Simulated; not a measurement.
# Li2CaF8Hf, r2SCAN: a self-consistent calculation at fixed positions

Program: an electronic-structure code (development build), plane waves with its own PAW datasets. The cell is strained, with displaced atoms. It was generated, and needn't be a real material.

## Input

Lengths are in Å, energies in eV and positions fractional. Keys for the starting density, mixing and convergence are left out.

```yaml
crystal:
  lattice:
    - [0.169853, 5.182954, -0.073511]
    - [5.136313, 0.169853, 0.084633]
    - [2.565863, 2.752161, -5.491368]
  atoms:
    - { symbol: Li, position: [0.525657, 0.469245, 0.984649] }
    - { symbol: Ca, position: [0.005388, 0.025399, 0.992038] }
    - { symbol: F, position: [0.529245, 0.683195, 0.184529] }
    - { symbol: F, position: [0.273682, 0.76435, 0.830153] }
    - { symbol: F, position: [0.267194, 0.134061, 0.168327] }
    - { symbol: F, position: [0.899775, 0.434238, 0.819388] }
    - { symbol: F, position: [0.009262, 0.591155, 0.365085] }
    - { symbol: F, position: [0.393098, 0.366874, 0.657087] }
    - { symbol: F, position: [0.608343, 0.04263, 0.372] }
    - { symbol: F, position: [0.946042, 0.016099, 0.64715] }
    - { symbol: Hf, position: [0.269039, 0.776568, 0.49682] }
    - { symbol: Li, position: [0.753098, 0.241029, 0.511792] }
kpoints:
  mp_grid: { grid: [4, 4, 4], shift: [0.0, 0.0, 0.5] }
magnetization:
  spin_polarized: false
scf:
  occupations: { method: fermi_dirac }
  lower_state_search: "off"
hamiltonian:
  pseudopotentials: { kind: paw }
  xc: r2scan
basis:
  ecutwfc: 500
```

## Result

- Free energy: -24464.8113 eV per cell, -2038.7343 eV per atom (its zero depends on the PAW datasets)
- Energy extrapolated to zero smearing: -24464.8113 eV per cell
- Valence electrons: 98
- k-points at the start of the run: 32
- Spin: not polarised

Electrons near each atom are the smooth valence density's integral over a sphere (radii in Å: Li 1.40, Ca 1.40, F 0.96, Hf 1.40). The spheres may overlap, only waves up to 11 Å⁻¹ are summed, and the values aren't ionic charges.

| Atom | Electrons |
|---|---|
| Li 1 | 3.53 |
| Ca 2 | 8.56 |
| F 3 | 6.75 |
| F 4 | 6.78 |
| F 5 | 6.76 |
| F 6 | 6.79 |
| F 7 | 6.73 |
| F 8 | 6.77 |
| F 9 | 6.80 |
| F 10 | 6.78 |
| Hf 11 | 23.89 |
| Li 12 | 4.01 |

Long-wave Fourier components of the smooth valence density, as its integral over the cell times exp(-iG·r), in electrons:

| h k l | d, Å | Re | Im |
|---|---|---|---|
| 0 0 1 | 5.493 | -19.0 | 1.38 |
| 1 0 1 | 4.734 | 6.10 | 23.0 |
| 0 1 0 | 4.706 | 7.86 | 18.3 |
| 1 0 0 | 4.628 | 2.43 | -24.6 |
| 0 1 1 | 4.586 | 2.67 | -21.1 |
| 1 1 1 | 3.768 | -13.0 | 4.19 |
| 1 -1 0 | 3.526 | -16.4 | -0.12 |
| 1 1 0 | 3.112 | 23.6 | -6.14 |
| 1 1 2 | 3.103 | 22.6 | -6.51 |
| 1 0 2 | 3.031 | -2.36 | -3.83 |
| 0 1 -1 | 3.028 | -5.99 | -8.79 |
| 1 -1 1 | 3.027 | 25.1 | 0.12 |
| 1 0 -1 | 2.948 | 2.27 | 1.80 |
| 0 1 2 | 2.933 | 0.18 | 6.49 |

This state isn't known to be the ground state.
